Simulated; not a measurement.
# As2Fe2Se6, PBE: a self-consistent calculation at fixed positions

Program: an electronic-structure code (development build), plane waves with its own PAW datasets. The cell is a known structure type with other elements put in, at an estimated volume. It was generated, and needn't be a real material.

## Input

Lengths are in Å, energies in eV and positions fractional. Keys for the starting density, mixing and convergence are left out.

```yaml
crystal:
  lattice:
    - [6.42102, 0.0, 0.0]
    - [-3.21051, 5.560768, 0.0]
    - [-3.21051, 1.853589, 6.764363]
  atoms:
    - { symbol: As, position: [0.5569, 0.4431, 0.6707] }
    - { symbol: Fe, position: [0.8313, 0.1687, 0.4939] }
    - { symbol: Fe, position: [0.1658, 0.8342, 0.4974] }
    - { symbol: Se, position: [0.5697, 0.0582, 0.7438] }
    - { symbol: Se, position: [0.9418, 0.7677, 0.7438] }
    - { symbol: Se, position: [0.2323, 0.4303, 0.7438] }
    - { symbol: As, position: [0.4437, 0.5563, 0.3311] }
    - { symbol: Se, position: [0.4115, 0.917, 0.24] }
    - { symbol: Se, position: [0.083, 0.2545, 0.24] }
    - { symbol: Se, position: [0.7455, 0.5885, 0.24] }
kpoints:
  mp_grid: { grid: [4, 4, 3], shift: [0.5, 0.5, 0.5] }
magnetization:
  spin_polarized: false
scf:
  occupations: { method: fermi_dirac }
  lower_state_search: "off"
hamiltonian:
  pseudopotentials: { kind: paw }
  xc: pbe
basis:
  ecutwfc: 420
```

## Result

- Free energy: -51485.3441 eV per cell, -5148.5344 eV per atom (its zero depends on the PAW datasets)
- Energy extrapolated to zero smearing: -51485.1991 eV per cell
- Valence electrons: 158
- k-points at the start of the run: 24
- Spin: not polarised

Electrons near each atom are the smooth valence density's integral over a sphere (radii in Å: As 1.40, Fe 1.40, Se 1.40). The spheres may overlap, only waves up to 11 Å⁻¹ are summed, and the values aren't ionic charges.

| Atom | Electrons |
|---|---|
| As 1 | 14.41 |
| Fe 2 | 15.14 |
| Fe 3 | 15.26 |
| Se 4 | 14.97 |
| Se 5 | 14.97 |
| Se 6 | 14.97 |
| As 7 | 14.75 |
| Se 8 | 15.08 |
| Se 9 | 15.08 |
| Se 10 | 15.08 |

Long-wave Fourier components of the smooth valence density, as its integral over the cell times exp(-iG·r), in electrons:

| h k l | d, Å | Re | Im |
|---|---|---|---|
| 0 0 1 | 6.764 | -41.7 | -0.70 |
| 0 1 0 | 5.363 | -8.16 | 3.16 |
| 1 0 0 | 5.363 | -8.16 | -3.16 |
| 1 -1 -1 | 5.363 | -8.16 | 3.16 |
| 0 1 1 | 4.877 | 2.28 | 1.62 |
| 1 0 -1 | 4.877 | 2.28 | -1.62 |
| 1 -1 0 | 4.877 | 2.28 | 1.62 |
| 0 1 -1 | 3.748 | -6.80 | -1.46 |
| 1 0 1 | 3.748 | -6.80 | 1.46 |
| 1 -1 -2 | 3.748 | -6.80 | -1.46 |
| 0 0 2 | 3.382 | -56.3 | -5.67 |
| 0 1 2 | 3.278 | 15.4 | -2.29 |
| 1 0 -2 | 3.278 | 15.4 | 2.29 |
| 1 -1 1 | 3.278 | 15.4 | -2.30 |

This state isn't known to be the ground state.
